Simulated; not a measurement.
# PdSnBTi2Ga2Co4, r2SCAN: a self-consistent calculation at fixed positions

Program: an electronic-structure code (development build), plane waves with its own PAW datasets. The cell is a stack of two films. It was generated, and needn't be a real material.

## Input

Lengths are in Å, energies in eV and positions fractional. Keys for the starting density, mixing and convergence are left out.

```yaml
crystal:
  lattice:
    - [4.109412, 0.113155, -0.019446]
    - [2.152701, 3.664213, 0.095227]
    - [-0.052191, 0.325247, 11.976651]
  atoms:
    - { symbol: Pd, position: [0.968173, 0.112052, 0.218655] }
    - { symbol: Sn, position: [0.33167, 0.411573, 0.065138] }
    - { symbol: B, position: [0.63877, 0.762121, 0.144041] }
    - { symbol: Ti, position: [0.526899, 0.086287, 0.468042] }
    - { symbol: Ti, position: [0.840461, 0.414908, 0.77681] }
    - { symbol: Ga, position: [0.198673, 0.729079, 0.636639] }
    - { symbol: Ga, position: [0.527365, 0.065735, 0.929287] }
    - { symbol: Co, position: [0.20227, 0.729132, 0.394996] }
    - { symbol: Co, position: [0.532207, 0.080426, 0.69889] }
    - { symbol: Co, position: [0.860062, 0.419399, 0.537995] }
    - { symbol: Co, position: [0.200853, 0.744054, 0.849482] }
kpoints:
  mp_grid: { grid: [5, 5, 2], shift: [0.5, 0.0, 0.0] }
magnetization:
  spin_polarized: false
scf:
  occupations: { method: fermi_dirac }
  lower_state_search: "off"
hamiltonian:
  pseudopotentials: { kind: paw }
  xc: r2scan
basis:
  ecutwfc: 500
```

## Result

- Free energy: -46291.2563 eV per cell, -4208.2960 eV per atom (its zero depends on the PAW datasets)
- Energy extrapolated to zero smearing: -46291.1242 eV per cell
- Valence electrons: 153
- k-points at the start of the run: 26
- Spin: not polarised

Electrons near each atom are the smooth valence density's integral over a sphere (radii in Å: Pd 1.40, Sn 1.40, B 1.15, Ti 1.40, Ga 1.40, Co 1.39). The spheres may overlap, only waves up to 11 Å⁻¹ are summed, and the values aren't ionic charges.

| Atom | Electrons |
|---|---|
| Pd 1 | 17.18 |
| Sn 2 | 12.53 |
| B 3 | 2.30 |
| Ti 4 | 10.91 |
| Ti 5 | 10.99 |
| Ga 6 | 12.31 |
| Ga 7 | 12.57 |
| Co 8 | 16.49 |
| Co 9 | 16.79 |
| Co 10 | 16.63 |
| Co 11 | 16.85 |

Long-wave Fourier components of the smooth valence density, as its integral over the cell times exp(-iG·r), in electrons:

| h k l | d, Å | Re | Im |
|---|---|---|---|
| 0 0 1 | 11.962 | -13.6 | 22.4 |
| 0 0 2 | 5.981 | -1.51 | 1.24 |
| 0 0 3 | 3.987 | -13.4 | -3.13 |
| 1 1 0 | 3.653 | 16.4 | 14.8 |
| 0 1 0 | 3.599 | 7.72 | -0.38 |
| 1 1 1 | 3.512 | -8.05 | -2.83 |
| 0 1 1 | 3.502 | -1.50 | -8.73 |
| 1 0 0 | 3.484 | 0.51 | -16.2 |
| 1 1 -1 | 3.476 | 2.62 | 23.8 |
| 0 1 -1 | 3.394 | 11.1 | -2.96 |
| 1 0 -1 | 3.379 | -7.20 | 8.40 |
| 1 0 1 | 3.312 | -11.5 | -22.0 |
| 0 1 2 | 3.164 | -36.7 | 4.87 |
| 1 1 2 | 3.144 | -22.4 | 18.2 |

This state isn't known to be the ground state.
